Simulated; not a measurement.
# RhCrS2, r2SCAN with spin-orbit coupling: a self-consistent calculation at fixed positions

Program: an electronic-structure code (development build), plane waves with its own PAW datasets. The cell is a known structure type with other elements put in, then strained and with its atoms displaced. It was generated, and needn't be a real material.

## Input

Lengths are in Å, energies in eV and positions fractional. Keys for the starting density, mixing and convergence are left out.

```yaml
crystal:
  lattice:
    - [1.751725, 2.961154, -0.014041]
    - [-1.771746, 2.972713, -0.043802]
    - [-1.70393, 0.926143, 7.137046]
  atoms:
    - { symbol: Rh, position: [0.807774, 0.339644, 0.50266] }
    - { symbol: Cr, position: [0.317536, 0.351605, 0.997384] }
    - { symbol: S, position: [0.939369, 0.126595, 0.82067] }
    - { symbol: S, position: [0.709629, 0.554691, 0.181919] }
kpoints:
  mp_grid: { grid: [6, 6, 3], shift: [0.0, 0.0, 0.5] }
magnetization:
  noncollinear: true
  spin_orbit: true
scf:
  occupations: { method: fermi_dirac, width: 0.0349 }
hamiltonian:
  pseudopotentials: { kind: paw_fr }
  xc: r2scan
basis:
  ecutwfc: 500
```

## Result

- Free energy: -11601.0938 eV per cell, -2900.2734 eV per atom (its zero depends on the PAW datasets)
- Energy extrapolated to zero smearing: -11601.0768 eV per cell
- Valence electrons: 43
- k-points at the start of the run: 56
- Spin: spinor wavefunctions, with every site's spin moment under 0.01 μB

Electrons near each atom are the smooth valence density's integral over a sphere (radii in Å: Rh 1.40, Cr 1.40, S 1.32). The spheres may overlap, only waves up to 11 Å⁻¹ are summed, and the values aren't ionic charges.

| Atom | Electrons |
|---|---|
| Rh 1 | 16.04 |
| Cr 2 | 13.52 |
| S 3 | 5.55 |
| S 4 | 5.50 |

Long-wave Fourier components of the smooth valence density, as its integral over the cell times exp(-iG·r), in electrons:

| h k l | d, Å | Re | Im |
|---|---|---|---|
| 0 0 1 | 7.160 | 1.64 | 0.43 |
| 0 0 2 | 3.580 | 18.1 | 0.00 |
| 0 1 1 | 2.998 | 2.62 | 4.74 |
| 1 0 0 | 2.993 | 1.70 | 4.89 |
| 1 1 0 | 2.946 | 3.90 | -3.84 |
| 0 1 0 | 2.942 | -11.7 | -17.2 |
| 1 0 -1 | 2.904 | -8.02 | -19.3 |
| 1 1 1 | 2.845 | -10.9 | 16.8 |
| 1 0 1 | 2.638 | -5.20 | -13.3 |
| 1 1 -1 | 2.618 | -7.99 | 11.9 |
| 0 1 2 | 2.617 | -8.16 | -11.8 |
| 0 1 -1 | 2.509 | -2.13 | -1.69 |
| 1 0 -2 | 2.466 | -2.14 | -1.85 |
| 1 1 2 | 2.419 | -0.63 | 2.36 |

A later search on this cell and these settings reached a lower state, so the state above isn't the ground state.
